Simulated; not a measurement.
# Cs2SBr5, B3LYP5: a self-consistent calculation at fixed positions

Program: an electronic-structure code (development build), plane waves with its own PAW datasets. The cell is a crystal's, with a point defect. It was generated, and needn't be a real material.

## Input

Lengths are in Å, energies in eV and positions fractional. Keys for the starting density, mixing and convergence are left out.

```yaml
crystal:
  lattice:
    - [-0.075403, 5.178548, 5.158038]
    - [5.233431, -0.093334, 5.17597]
    - [5.322275, 5.285324, -0.182179]
  atoms:
    - { symbol: Cs, position: [0.249352, 0.295199, 0.21847] }
    - { symbol: Cs, position: [0.750252, 0.768472, 0.706498] }
    - { symbol: S, position: [0.010344, 0.983476, 0.026968] }
    - { symbol: Br, position: [0.73449, 0.283701, 0.243861] }
    - { symbol: Br, position: [0.255891, 0.719107, 0.797422] }
    - { symbol: Br, position: [0.763258, 0.251358, 0.769946] }
    - { symbol: Br, position: [0.310819, 0.278413, 0.72021] }
    - { symbol: Br, position: [0.726185, 0.818639, 0.247685] }
kpoints:
  mp_grid: { grid: [2, 2, 2], shift: [0, 0, 0] }
magnetization:
  spin_polarized: false
scf:
  occupations: { method: fermi_dirac }
hamiltonian:
  pseudopotentials: { kind: paw }
  xc: b3lyp5
basis:
  ecutwfc: 420
```

## Result

The hybrid ran on the mesh above. Its free energy and density were then corrected to a 3×3×3 mesh, by adding the change that a BLYP run showed between the two meshes.

- Free energy: -26222.9045 eV per cell, -3277.8631 eV per atom (its zero depends on the PAW datasets)
- Valence electrons: 59
- k-points at the start of the run: 8
- Spin: not polarised

Electrons near each atom are the smooth valence density's integral over a sphere (radii in Å: Cs 1.40, S 1.32, Br 1.40). The spheres may overlap, only waves up to 11 Å⁻¹ are summed, and the values aren't ionic charges.

| Atom | Electrons |
|---|---|
| Cs 1 | 6.70 |
| Cs 2 | 6.69 |
| S 3 | 4.88 |
| Br 4 | 6.00 |
| Br 5 | 6.00 |
| Br 6 | 5.98 |
| Br 7 | 6.00 |
| Br 8 | 6.02 |

Long-wave Fourier components of the smooth valence density, as its integral over the cell times exp(-iG·r), in electrons:

| h k l | d, Å | Re | Im |
|---|---|---|---|
| 0 0 1 | 6.247 | 5.88 | 4.61 |
| 0 1 0 | 6.109 | 2.59 | -5.71 |
| 1 0 0 | 6.080 | 1.51 | 5.65 |
| 1 1 1 | 5.965 | 7.18 | 4.92 |
| 0 1 1 | 5.314 | -2.78 | -1.99 |
| 1 0 1 | 5.276 | 8.07 | -3.98 |
| 1 1 0 | 5.253 | -1.23 | 6.58 |
| 0 1 -1 | 3.795 | 7.13 | 0.83 |
| 1 0 -1 | 3.795 | 0.45 | -1.15 |
| 1 1 2 | 3.747 | 7.67 | 2.78 |
| 1 -1 0 | 3.741 | 7.13 | 2.43 |
| 1 2 1 | 3.679 | 1.19 | 3.18 |
| 2 1 1 | 3.654 | 8.60 | 3.35 |
| 0 1 2 | 3.239 | 1.83 | 3.24 |

This state isn't known to be the ground state.
